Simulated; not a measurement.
# PbLiO3, r2SCAN: a self-consistent calculation at fixed positions

Program: an electronic-structure code (development build), plane waves with its own PAW datasets. The cell is a known structure type with other elements put in, then strained and with its atoms displaced. It was generated, and needn't be a real material.

## Input

Lengths are in Å, energies in eV and positions fractional. Keys for the starting density, mixing and convergence are left out.

```yaml
crystal:
  lattice:
    - [3.723866, -0.016829, 0.018553]
    - [-0.016829, 3.715824, -0.006635]
    - [0.022683, -0.008112, 4.556535]
  atoms:
    - { symbol: Pb, position: [0.002593, 0.024345, 0.994795] }
    - { symbol: Li, position: [0.502302, 0.501661, 0.545796] }
    - { symbol: O, position: [0.544353, 0.491349, 0.212021] }
    - { symbol: O, position: [0.489265, 0.010071, 0.683925] }
    - { symbol: O, position: [0.993094, 0.486348, 0.690694] }
kpoints:
  mp_grid: { grid: [5, 5, 4], shift: [0.5, 0.5, 0.5] }
magnetization:
  spin_polarized: false
scf:
  occupations: { method: fermi_dirac }
  lower_state_search: "off"
hamiltonian:
  pseudopotentials: { kind: paw }
  xc: r2scan
basis:
  ecutwfc: 500
```

## Result

- Free energy: -13825.7828 eV per cell, -2765.1566 eV per atom (its zero depends on the PAW datasets)
- Energy extrapolated to zero smearing: -13825.7019 eV per cell
- Valence electrons: 35
- k-points at the start of the run: 50
- Spin: not polarised

Electrons near each atom are the smooth valence density's integral over a sphere (radii in Å: Pb 1.40, Li 1.40, O 0.95). The spheres may overlap, only waves up to 11 Å⁻¹ are summed, and the values aren't ionic charges.

| Atom | Electrons |
|---|---|
| Pb 1 | 11.75 |
| Li 2 | 5.32 |
| O 3 | 5.47 |
| O 4 | 5.48 |
| O 5 | 5.49 |

Long-wave Fourier components of the smooth valence density, as its integral over the cell times exp(-iG·r), in electrons:

| h k l | d, Å | Re | Im |
|---|---|---|---|
| 0 0 1 | 4.556 | 5.05 | 5.62 |
| 1 0 0 | 3.724 | 1.91 | 1.16 |
| 0 1 0 | 3.716 | 1.60 | -2.34 |
| 1 0 1 | 2.897 | 9.42 | 4.02 |
| 0 1 -1 | 2.885 | 7.27 | -4.74 |
| 0 1 1 | 2.875 | 8.01 | 2.91 |
| 1 0 -1 | 2.869 | 6.81 | -3.59 |
| 1 -1 0 | 2.642 | 3.98 | -0.83 |
| 1 1 0 | 2.618 | 4.00 | -2.56 |
| 1 -1 1 | 2.295 | 6.40 | -8.50 |
| 0 0 2 | 2.278 | -1.21 | -7.00 |
| 1 -1 -1 | 2.276 | 8.01 | 9.59 |
| 1 1 1 | 2.275 | 6.90 | -9.98 |
| 1 1 -1 | 2.266 | 7.40 | 8.21 |

This state isn't known to be the ground state.
